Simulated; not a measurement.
# ErFe5, r2SCAN: a self-consistent calculation at fixed positions

Program: an electronic-structure code (development build), plane waves with its own PAW datasets. The cell is a known structure type with other elements put in, then strained and with its atoms displaced. It was generated, and needn't be a real material.

## Input

Lengths are in Å, energies in eV and positions fractional. Keys for the starting density, mixing and convergence are left out.

```yaml
crystal:
  lattice:
    - [2.55625, 4.451706, 0.021993]
    - [-2.467062, 4.400214, 0.08408]
    - [-0.050294, 0.04961, 4.156739]
  atoms:
    - { symbol: Er, position: [0.977852, 0.031193, 0.988388] }
    - { symbol: Fe, position: [0.500353, 0.4781, 0.540077] }
    - { symbol: Fe, position: [0.499918, 0.970708, 0.473071] }
    - { symbol: Fe, position: [0.002148, 0.483929, 0.53315] }
    - { symbol: Fe, position: [0.311455, 0.332138, 0.017697] }
    - { symbol: Fe, position: [0.727278, 0.645561, 0.029319] }
kpoints:
  mp_grid: { grid: [4, 4, 4], shift: [0.5, 0.0, 0.5] }
magnetization:
  spin_polarized: false
scf:
  occupations: { method: methfessel_paxton, width: 0.0381 }
  lower_state_search: standard
hamiltonian:
  pseudopotentials: { kind: paw }
  xc: r2scan
basis:
  ecutwfc: 500
```

## Result

- Free energy: -34519.7097 eV per cell, -5753.2849 eV per atom (its zero depends on the PAW datasets)
- Energy extrapolated to zero smearing: -34519.7096 eV per cell
- Valence electrons: 102
- k-points at the start of the run: 32
- Spin: not polarised

Electrons near each atom are the smooth valence density's integral over a sphere (radii in Å: Er 1.40, Fe 1.40). The spheres may overlap, only waves up to 11 Å⁻¹ are summed, and the values aren't ionic charges.

| Atom | Electrons |
|---|---|
| Er 1 | 19.99 |
| Fe 2 | 15.67 |
| Fe 3 | 15.76 |
| Fe 4 | 15.90 |
| Fe 5 | 15.78 |
| Fe 6 | 15.82 |

Long-wave Fourier components of the smooth valence density, as its integral over the cell times exp(-iG·r), in electrons:

| h k l | d, Å | Re | Im |
|---|---|---|---|
| 1 1 0 | 4.424 | -13.6 | -1.94 |
| 1 0 0 | 4.407 | -3.05 | 3.17 |
| 0 1 0 | 4.329 | -11.2 | -5.23 |
| 0 0 1 | 4.155 | 4.52 | 1.18 |
| 1 1 1 | 3.066 | 9.95 | 7.37 |
| 0 1 1 | 3.049 | 14.6 | -7.46 |
| 1 0 -1 | 3.038 | 19.0 | -0.54 |
| 1 0 1 | 3.009 | 20.4 | 6.03 |
| 1 1 -1 | 2.993 | 11.7 | -4.11 |
| 0 1 -1 | 2.949 | 10.8 | 0.91 |
| 2 1 0 | 2.567 | 20.7 | -2.40 |
| 1 2 0 | 2.521 | 23.1 | -7.34 |
| 1 -1 0 | 2.511 | 20.9 | 2.12 |
| 2 2 0 | 2.212 | 35.3 | 6.32 |

This state isn't known to be the ground state.
